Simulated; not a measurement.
# DyPt, r2SCAN: a self-consistent calculation at fixed positions

Program: an electronic-structure code (development build), plane waves with its own PAW datasets. The cell is a known structure type with other elements put in, at an estimated volume. It was generated, and needn't be a real material.

## Input

Lengths are in Å, energies in eV and positions fractional. Keys for the starting density, mixing and convergence are left out.

```yaml
crystal:
  lattice:
    - [3.426236, 0.0, 0.0]
    - [0.0, 3.426236, 0.0]
    - [0.0, 0.0, 3.426236]
  atoms:
    - { symbol: Dy, position: [0.0, 0.0, 0.0] }
    - { symbol: Pt, position: [0.5, 0.5, 0.5] }
kpoints:
  mp_grid: { grid: [5, 5, 5], shift: [0.0, 0.0, 0.0] }
magnetization:
  spin_polarized: false
scf:
  occupations: { method: fermi_dirac, width: 0.034 }
  lower_state_search: standard
hamiltonian:
  pseudopotentials: { kind: paw }
  xc: r2scan
basis:
  ecutwfc: 500
```

## Result

- Free energy: -23152.4039 eV per cell, -11576.2019 eV per atom (its zero depends on the PAW datasets)
- Energy extrapolated to zero smearing: -23152.3731 eV per cell
- Valence electrons: 38
- k-points at the start of the run: 63 (the crystal's symmetry wasn't imposed)
- Spin: not polarised

Electrons near each atom are the smooth valence density's integral over a sphere (radii in Å: Dy 1.40, Pt 1.40). The spheres may overlap, only waves up to 11 Å⁻¹ are summed, and the values aren't ionic charges.

| Atom | Electrons |
|---|---|
| Dy 1 | 17.98 |
| Pt 2 | 17.08 |

Long-wave Fourier components of the smooth valence density, as the integral over the cell of the density times exp(-iG·r), in electrons:

| h k l | d, Å | Re | Im |
|---|---|---|---|
| 0 0 1 | 3.426 | 1.55 | 0.00 |
| 0 1 0 | 3.426 | 1.55 | 0.00 |
| 1 0 0 | 3.426 | 1.56 | 0.00 |
| 0 1 1 | 2.423 | 19.2 | 0.00 |
| 0 1 -1 | 2.423 | 19.2 | 0.00 |
| 1 0 1 | 2.423 | 19.2 | 0.00 |
| 1 0 -1 | 2.423 | 19.2 | 0.00 |
| 1 1 0 | 2.423 | 19.2 | 0.00 |
| 1 -1 0 | 2.423 | 19.2 | 0.00 |
| 1 1 1 | 1.978 | 2.39 | 0.00 |
| 1 1 -1 | 1.978 | 2.39 | 0.00 |
| 1 -1 1 | 1.978 | 2.38 | 0.00 |
| 1 -1 -1 | 1.978 | 2.38 | 0.00 |
| 0 0 2 | 1.713 | 11.6 | 0.00 |

This state isn't known to be the ground state. Spin polarisation was switched off, and a magnetic state may lie much lower.
